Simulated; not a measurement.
# LiHg, a composed functional: a self-consistent calculation at fixed positions

Program: an electronic-structure code (development build), plane waves with its own PAW datasets. The cell matches entry 1523147 of the Crystallography Open Database, at 0.994 times its volume per atom.

## Input

Lengths are in Å, energies in eV and positions fractional. Keys for the starting density, mixing and convergence are left out.

```yaml
crystal:
  lattice:
    - [3.287528, 0.0, 0.0]
    - [0.0, 3.287528, 0.0]
    - [0.0, 0.0, 3.287528]
  atoms:
    - { symbol: Li, position: [0.5, 0.5, 0.5] }
    - { symbol: Hg, position: [0.0, 0.0, 0.0] }
kpoints:
  mp_grid: { grid: [4, 4, 4], shift: [0, 0, 0] }
magnetization:
  spin_polarized: false
scf:
  occupations: { method: fermi_dirac }
hamiltonian:
  pseudopotentials: { kind: paw }
  xc: { preset: r2scan0, exx: 0.177 }
basis:
  ecutwfc: 500
```

## Result

The hybrid ran on the mesh above. Its free energy and density were then corrected to a 6×6×6 mesh, by adding the change that an r2SCAN run showed between the two meshes.

- Free energy: -14031.7735 eV per cell, -7015.8867 eV per atom (its zero depends on the PAW datasets)
- Valence electrons: 23
- k-points at the start of the run: 10
- Spin: not polarised

Electrons near each atom are the smooth valence density's integral over a sphere (radii in Å: Li 1.40, Hg 1.40). The spheres may overlap, only waves up to 11 Å⁻¹ are summed, and the values aren't ionic charges.

| Atom | Electrons |
|---|---|
| Li 1 | 2.75 |
| Hg 2 | 18.62 |

Long-wave Fourier components of the smooth valence density, as its integral over the cell times exp(-iG·r), in electrons:

| h k l | d, Å | Re | Im |
|---|---|---|---|
| 0 0 1 | 3.288 | 11.5 | 0.00 |
| 0 1 0 | 3.288 | 11.5 | 0.00 |
| 1 0 0 | 3.288 | 11.5 | 0.00 |
| 0 1 1 | 2.325 | 11.2 | 0.00 |
| 0 1 -1 | 2.325 | 11.2 | 0.00 |
| 1 0 1 | 2.325 | 11.2 | 0.00 |
| 1 0 -1 | 2.325 | 11.2 | 0.00 |
| 1 1 0 | 2.325 | 11.2 | 0.00 |
| 1 -1 0 | 2.325 | 11.2 | 0.00 |
| 1 1 1 | 1.898 | 5.65 | 0.00 |
| 1 1 -1 | 1.898 | 5.65 | 0.00 |
| 1 -1 1 | 1.898 | 5.65 | 0.00 |
| 1 -1 -1 | 1.898 | 5.65 | 0.00 |
| 0 0 2 | 1.644 | 6.71 | 0.00 |

This state isn't known to be the ground state.
